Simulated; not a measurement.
# I6ZrCs2, a composed functional: a self-consistent calculation at fixed positions

Program: an electronic-structure code (development build), plane waves with its own PAW datasets. The cell is a slab in vacuum. It was generated, and needn't be a real material.

## Input

Lengths are in Å, energies in eV and positions fractional. Keys for the starting density, mixing and convergence are left out.

```yaml
crystal:
  lattice:
    - [8.423023, 0.0, 0.0]
    - [-4.25548, 7.254521, 0.0]
    - [0.0, 0.0, 19.671662]
  atoms:
    - { symbol: I, position: [0.505185, 0.023944, 0.255988] }
    - { symbol: I, position: [0.327169, 0.155485, 0.088303] }
    - { symbol: I, position: [0.840029, 0.674664, 0.089359] }
    - { symbol: I, position: [0.010655, 0.520807, 0.253958] }
    - { symbol: I, position: [0.008288, 0.012108, 0.257605] }
    - { symbol: I, position: [0.344257, 0.672943, 0.093873] }
    - { symbol: Zr, position: [0.16807, 0.848122, 0.173222] }
    - { symbol: Cs, position: [0.497597, 0.493713, 0.260271] }
    - { symbol: Cs, position: [0.816793, 0.162226, 0.092328] }
kpoints:
  mp_grid: { grid: [3, 3, 1], shift: [0.0, 0.0, 0.0] }
magnetization:
  spin_polarized: false
scf:
  occupations: { method: fermi_dirac }
  lower_state_search: "off"
hamiltonian:
  pseudopotentials: { kind: paw }
  xc: { exchange: r2scan, correlation: pbe }
basis:
  ecutwfc: 500
```

## Result

- Free energy: -60744.2068 eV per cell, -6749.3563 eV per atom (its zero depends on the PAW datasets)
- Energy extrapolated to zero smearing: -60744.2068 eV per cell
- Valence electrons: 132
- k-points at the start of the run: 5
- Spin: not polarised

Electrons near each atom are the smooth valence density's integral over a sphere (radii in Å: I 1.40, Zr 1.40, Cs 1.40). The spheres may overlap, only waves up to 11 Å⁻¹ are summed, and the values aren't ionic charges.

| Atom | Electrons |
|---|---|
| I 1 | 15.13 |
| I 2 | 15.16 |
| I 3 | 15.13 |
| I 4 | 15.14 |
| I 5 | 15.13 |
| I 6 | 15.12 |
| Zr 7 | 9.69 |
| Cs 8 | 6.68 |
| Cs 9 | 6.68 |

Long-wave Fourier components of the smooth valence density, as its integral over the cell times exp(-iG·r), in electrons:

| h k l | d, Å | Re | Im |
|---|---|---|---|
| 0 0 1 | 19.672 | 52.7 | -101 |
| 0 0 2 | 9.836 | -38.9 | -55.6 |
| 1 -1 0 | 7.304 | -8.85 | -19.3 |
| 1 0 0 | 7.265 | 8.68 | -17.3 |
| 0 1 0 | 7.255 | 12.3 | 15.2 |
| 1 -1 1 | 6.847 | -12.8 | -0.41 |
| 1 -1 -1 | 6.847 | 15.3 | -21.0 |
| 1 0 1 | 6.815 | -14.6 | -19.9 |
| 1 0 -1 | 6.815 | 11.2 | 0.25 |
| 0 1 1 | 6.806 | 10.9 | -1.21 |
| 0 1 -1 | 6.806 | -9.71 | 23.2 |
| 0 0 3 | 6.557 | -10.8 | 1.37 |
| 1 -1 2 | 5.864 | -0.23 | 3.54 |
| 1 -1 -2 | 5.864 | 25.6 | 2.60 |

This state isn't known to be the ground state.
